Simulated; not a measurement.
# HgO4H2, r2SCAN: a self-consistent calculation at fixed positions

Program: an electronic-structure code (development build), plane waves with its own PAW datasets. The system is an isolated atom, molecule or cluster in a periodic box.

## Input

Lengths are in Å, energies in eV and positions fractional. Keys for the starting density, mixing and convergence are left out.

```yaml
crystal:
  lattice:
    - [15.323985, 0.0, 0.0]
    - [0.0, 15.323985, 0.0]
    - [0.0, 0.0, 15.323985]
  atoms:
    - { symbol: Hg, position: [0.5, 0.5, 0.5] }
    - { symbol: O, position: [0.57232457, 0.57232457, 0.57232457] }
    - { symbol: H, position: [0.564327637, 0.564327637, 0.634660224] }
    - { symbol: O, position: [0.57232457, 0.42767543, 0.42767543] }
    - { symbol: H, position: [0.611216028, 0.388783972, 0.459116559] }
    - { symbol: O, position: [0.431783674, 0.568216326, 0.431783674] }
    - { symbol: O, position: [0.431783674, 0.431783674, 0.568216326] }
kpoints:
  mp_grid: { grid: [1, 1, 1], shift: [0.0, 0.0, 0.0] }
magnetization:
  spin_polarized: false
scf:
  occupations: { method: fermi_dirac }
  lower_state_search: "off"
hamiltonian:
  pseudopotentials: { kind: paw }
  xc: r2scan
basis:
  ecutwfc: 500
```

## Result

- Free energy: -16117.7686 eV per cell, -2302.5384 eV per atom (its zero depends on the PAW datasets)
- Energy extrapolated to zero smearing: -16117.6207 eV per cell
- Valence electrons: 46
- k-points at the start of the run: 1
- Spin: not polarised

Electrons near each atom are the smooth valence density's integral over a sphere (radii in Å: Hg 1.40, O 0.95, H 0.66). The spheres may overlap, only waves up to 11 Å⁻¹ are summed, and the values aren't ionic charges.

| Atom | Electrons |
|---|---|
| Hg 1 | 19.65 |
| O 2 | 5.81 |
| H 3 | 1.04 |
| O 4 | 5.81 |
| H 5 | 1.04 |
| O 6 | 5.49 |
| O 7 | 5.50 |

Long-wave Fourier components of the smooth valence density, as its integral over the cell times exp(-iG·r), in electrons:

| h k l | d, Å | Re | Im |
|---|---|---|---|
| 0 0 1 | 15.324 | -42.6 | 0.35 |
| 0 1 0 | 15.324 | -42.6 | -0.18 |
| 1 0 0 | 15.324 | -42.6 | 1.12 |
| 0 1 1 | 10.836 | 38.9 | -0.10 |
| 0 1 -1 | 10.836 | 40.2 | 0.60 |
| 1 0 1 | 10.836 | 39.5 | -1.26 |
| 1 0 -1 | 10.836 | 39.6 | -0.56 |
| 1 1 0 | 10.836 | 39.7 | -0.78 |
| 1 -1 0 | 10.836 | 39.4 | -1.01 |
| 1 1 1 | 8.847 | -36.4 | -1.17 |
| 1 1 -1 | 8.847 | -37.6 | 2.24 |
| 1 -1 1 | 8.847 | -37.1 | 3.26 |
| 1 -1 -1 | 8.847 | -36.2 | -1.50 |
| 0 0 2 | 7.662 | 33.5 | -0.39 |

This state isn't known to be the ground state.
